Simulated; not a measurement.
# Ti6C4Al2H, PBE: a self-consistent calculation at fixed positions

Program: an electronic-structure code (development build), plane waves with its own PAW datasets. The cell is a crystal's, with a point defect. It was generated, and needn't be a real material.

## Input

Lengths are in Å, energies in eV and positions fractional. Keys for the starting density, mixing and convergence are left out.

```yaml
crystal:
  lattice:
    - [1.554451, 2.681102, 0.001093]
    - [-1.559743, 2.684158, -0.050757]
    - [0.316133, -0.174823, 19.401726]
  atoms:
    - { symbol: Ti, position: [0.979567, 0.007225, 0.006146] }
    - { symbol: Ti, position: [0.994033, 0.979028, 0.496099] }
    - { symbol: C, position: [0.252474, 0.361542, 0.562364] }
    - { symbol: C, position: [0.655875, 0.678274, 0.067896] }
    - { symbol: C, position: [0.358948, 0.382152, 0.92809] }
    - { symbol: C, position: [0.667291, 0.639678, 0.428851] }
    - { symbol: Ti, position: [0.333591, 0.273554, 0.13015] }
    - { symbol: Ti, position: [0.662291, 0.685281, 0.629553] }
    - { symbol: Ti, position: [0.285156, 0.379334, 0.353641] }
    - { symbol: Ti, position: [0.689601, 0.664957, 0.87655] }
    - { symbol: Al, position: [0.04326, 0.933168, 0.246597] }
    - { symbol: Al, position: [0.075935, 0.993114, 0.741502] }
    - { symbol: H, position: [0.740738, 0.649097, 0.270736] }
kpoints:
  mp_grid: { grid: [7, 7, 1], shift: [0.5, 0.0, 0.5] }
magnetization:
  spin_polarized: false
scf:
  occupations: { method: fermi_dirac }
hamiltonian:
  pseudopotentials: { kind: paw }
  xc: pbe
total_charge: -2
basis:
  ecutwfc: 420
```

## Result

- Free energy: -17075.1686 eV per cell, -1313.4745 eV per atom (its zero depends on the PAW datasets)
- Energy extrapolated to zero smearing: -17075.0825 eV per cell
- Valence electrons: 97
- k-points at the start of the run: 25
- Spin: not polarised

Electrons near each atom are the smooth valence density's integral over a sphere (radii in Å: Ti 1.40, C 1.06, Al 1.40, H 0.66). The spheres may overlap, only waves up to 11 Å⁻¹ are summed, and the values aren't ionic charges.

| Atom | Electrons |
|---|---|
| Ti 1 | 11.46 |
| Ti 2 | 11.44 |
| C 3 | 3.91 |
| C 4 | 4.02 |
| C 5 | 4.00 |
| C 6 | 3.80 |
| Ti 7 | 11.37 |
| Ti 8 | 11.25 |
| Ti 9 | 11.17 |
| Ti 10 | 11.46 |
| Al 11 | 2.60 |
| Al 12 | 2.13 |
| H 13 | 0.71 |

Long-wave Fourier components of the smooth valence density, as its integral over the cell times exp(-iG·r), in electrons:

| h k l | d, Å | Re | Im |
|---|---|---|---|
| 0 0 1 | 19.391 | 0.95 | -2.99 |
| 0 0 2 | 9.696 | 22.3 | -0.44 |
| 0 0 3 | 6.464 | 2.59 | 2.57 |
| 0 0 4 | 4.848 | -16.1 | -2.80 |
| 0 0 5 | 3.878 | -6.61 | -0.31 |
| 0 0 6 | 3.232 | 12.6 | 0.58 |
| 0 0 7 | 2.770 | -1.91 | -8.52 |
| 0 1 0 | 2.694 | -3.60 | 2.41 |
| 1 0 0 | 2.691 | -0.51 | 0.88 |
| 0 1 -1 | 2.682 | 15.4 | -2.54 |
| 1 1 0 | 2.682 | -6.70 | 0.10 |
| 1 0 1 | 2.672 | -16.2 | 0.72 |
| 1 1 -1 | 2.664 | -12.4 | -1.39 |
| 1 0 -1 | 2.658 | 11.7 | 2.29 |

This state isn't known to be the ground state.
